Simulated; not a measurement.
# Bi4O8H4, PBE: a self-consistent calculation at fixed positions

Program: an electronic-structure code (development build), plane waves with its own PAW datasets. The cell is a known structure type with other elements put in, then strained and with its atoms displaced. It was generated, and needn't be a real material.

## Input

Lengths are in Å, energies in eV and positions fractional. Keys for the starting density, mixing and convergence are left out.

```yaml
crystal:
  lattice:
    - [10.764687, 0.007923, 0.006876]
    - [0.002406, 3.26387, 0.002223]
    - [0.003177, 0.003381, 4.961677]
  atoms:
    - { symbol: Bi, position: [0.350388, 0.258804, 0.551101] }
    - { symbol: Bi, position: [0.145586, 0.754948, 0.044095] }
    - { symbol: Bi, position: [0.858567, 0.239346, 0.931832] }
    - { symbol: Bi, position: [0.640422, 0.752359, 0.442639] }
    - { symbol: O, position: [0.186221, 0.228495, 0.29556] }
    - { symbol: O, position: [0.311301, 0.735226, 0.80766] }
    - { symbol: O, position: [0.69443, 0.254835, 0.19213] }
    - { symbol: O, position: [0.806138, 0.747381, 0.695155] }
    - { symbol: O, position: [0.446068, 0.730532, 0.310955] }
    - { symbol: O, position: [0.061942, 0.24002, 0.808959] }
    - { symbol: O, position: [0.946972, 0.763125, 0.176252] }
    - { symbol: O, position: [0.555161, 0.238653, 0.702414] }
    - { symbol: H, position: [0.425413, 0.759059, 0.097774] }
    - { symbol: H, position: [0.070148, 0.229431, 0.59087] }
    - { symbol: H, position: [0.925678, 0.752905, 0.416908] }
    - { symbol: H, position: [0.579161, 0.234107, 0.911779] }
kpoints:
  mp_grid: { grid: [2, 6, 4], shift: [0.5, 0.0, 0.0] }
magnetization:
  spin_polarized: false
scf:
  occupations: { method: fermi_dirac }
  lower_state_search: "off"
hamiltonian:
  pseudopotentials: { kind: paw }
  xc: pbe
basis:
  ecutwfc: 420
```

## Result

- Free energy: -54177.9831 eV per cell, -3386.1239 eV per atom (its zero depends on the PAW datasets)
- Energy extrapolated to zero smearing: -54177.9828 eV per cell
- Valence electrons: 112
- k-points at the start of the run: 24
- Spin: not polarised

Electrons near each atom are the smooth valence density's integral over a sphere (radii in Å: Bi 1.40, O 0.95, H 0.66). The spheres may overlap, only waves up to 11 Å⁻¹ are summed, and the values aren't ionic charges.

| Atom | Electrons |
|---|---|
| Bi 1 | 13.12 |
| Bi 2 | 13.24 |
| Bi 3 | 13.17 |
| Bi 4 | 13.11 |
| O 5 | 5.81 |
| O 6 | 5.81 |
| O 7 | 5.78 |
| O 8 | 5.81 |
| O 9 | 5.87 |
| O 10 | 5.88 |
| O 11 | 5.79 |
| O 12 | 5.85 |
| H 13 | 0.79 |
| H 14 | 0.79 |
| H 15 | 0.61 |
| H 16 | 0.82 |

Long-wave Fourier components of the smooth valence density, as its integral over the cell times exp(-iG·r), in electrons:

| h k l | d, Å | Re | Im |
|---|---|---|---|
| 1 0 0 | 10.765 | 0.26 | -0.75 |
| 2 0 0 | 5.382 | -9.03 | -0.84 |
| 0 0 1 | 4.962 | 1.10 | 1.43 |
| 1 0 1 | 4.508 | 27.6 | 0.76 |
| 1 0 -1 | 4.504 | 28.0 | -1.22 |
| 2 0 1 | 3.650 | -11.8 | -0.95 |
| 2 0 -1 | 3.646 | 12.5 | 0.13 |
| 3 0 0 | 3.588 | -0.37 | 0.70 |
| 0 1 0 | 3.264 | 1.05 | 0.01 |
| 1 1 0 | 3.125 | 1.77 | -0.21 |
| 1 -1 0 | 3.122 | 2.10 | 1.39 |
| 3 0 1 | 2.909 | -18.4 | -1.05 |
| 3 0 -1 | 2.906 | -17.4 | 0.78 |
| 2 1 0 | 2.793 | 4.43 | -0.74 |

This state isn't known to be the ground state.
